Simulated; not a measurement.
# O2Ag, PBE: a self-consistent calculation at fixed positions

Program: an electronic-structure code (development build), plane waves with its own PAW datasets. The cell is a crystal's, with a point defect. It was generated, and needn't be a real material.

## Input

Lengths are in Å, energies in eV and positions fractional. Keys for the starting density, mixing and convergence are left out.

```yaml
crystal:
  lattice:
    - [0.026754, 2.628806, 2.613449]
    - [2.630849, 0.036322, 2.603881]
    - [2.660891, 2.649281, 0.006279]
  atoms:
    - { symbol: O, position: [0.975963, 0.9415, 0.911048] }
    - { symbol: Ag, position: [0.246867, 0.289853, 0.263618] }
    - { symbol: O, position: [0.750458, 0.68996, 0.811047] }
kpoints:
  mp_grid: { grid: [6, 6, 6], shift: [0.5, 0.5, 0.0] }
magnetization:
  spin_polarized: false
scf:
  occupations: { method: fermi_dirac }
  lower_state_search: "off"
hamiltonian:
  pseudopotentials: { kind: paw }
  xc: pbe
basis:
  ecutwfc: 420
```

## Result

- Free energy: -8718.1579 eV per cell, -2906.0526 eV per atom (its zero depends on the PAW datasets)
- Energy extrapolated to zero smearing: -8718.0995 eV per cell
- Valence electrons: 31
- k-points at the start of the run: 108
- Spin: not polarised

Electrons near each atom are the smooth valence density's integral over a sphere (radii in Å: O 0.95, Ag 1.40). The spheres may overlap, only waves up to 11 Å⁻¹ are summed, and the values aren't ionic charges.

| Atom | Electrons |
|---|---|
| O 1 | 5.47 |
| Ag 2 | 18.09 |
| O 3 | 5.35 |

Long-wave Fourier components of the smooth valence density, as its integral over the cell times exp(-iG·r), in electrons:

| h k l | d, Å | Re | Im |
|---|---|---|---|
| 1 1 1 | 3.051 | 6.08 | 11.5 |
| 0 0 1 | 3.042 | 4.22 | -6.35 |
| 1 0 0 | 3.010 | 4.54 | -7.63 |
| 0 1 0 | 2.996 | -0.68 | -6.63 |
| 0 1 1 | 2.632 | -12.3 | 6.89 |
| 1 0 1 | 2.620 | -12.0 | 4.74 |
| 1 1 0 | 2.606 | -11.2 | 3.06 |
| 1 1 2 | 1.877 | 9.37 | -1.32 |
| 2 1 1 | 1.853 | 10.8 | 0.33 |
| 1 0 -1 | 1.853 | 12.2 | 0.72 |
| 1 2 1 | 1.850 | 9.23 | -0.35 |
| 0 1 -1 | 1.842 | 11.7 | -0.01 |
| 1 -1 0 | 1.837 | 12.0 | 0.54 |
| 1 2 2 | 1.595 | -4.32 | -0.58 |

This state isn't known to be the ground state.
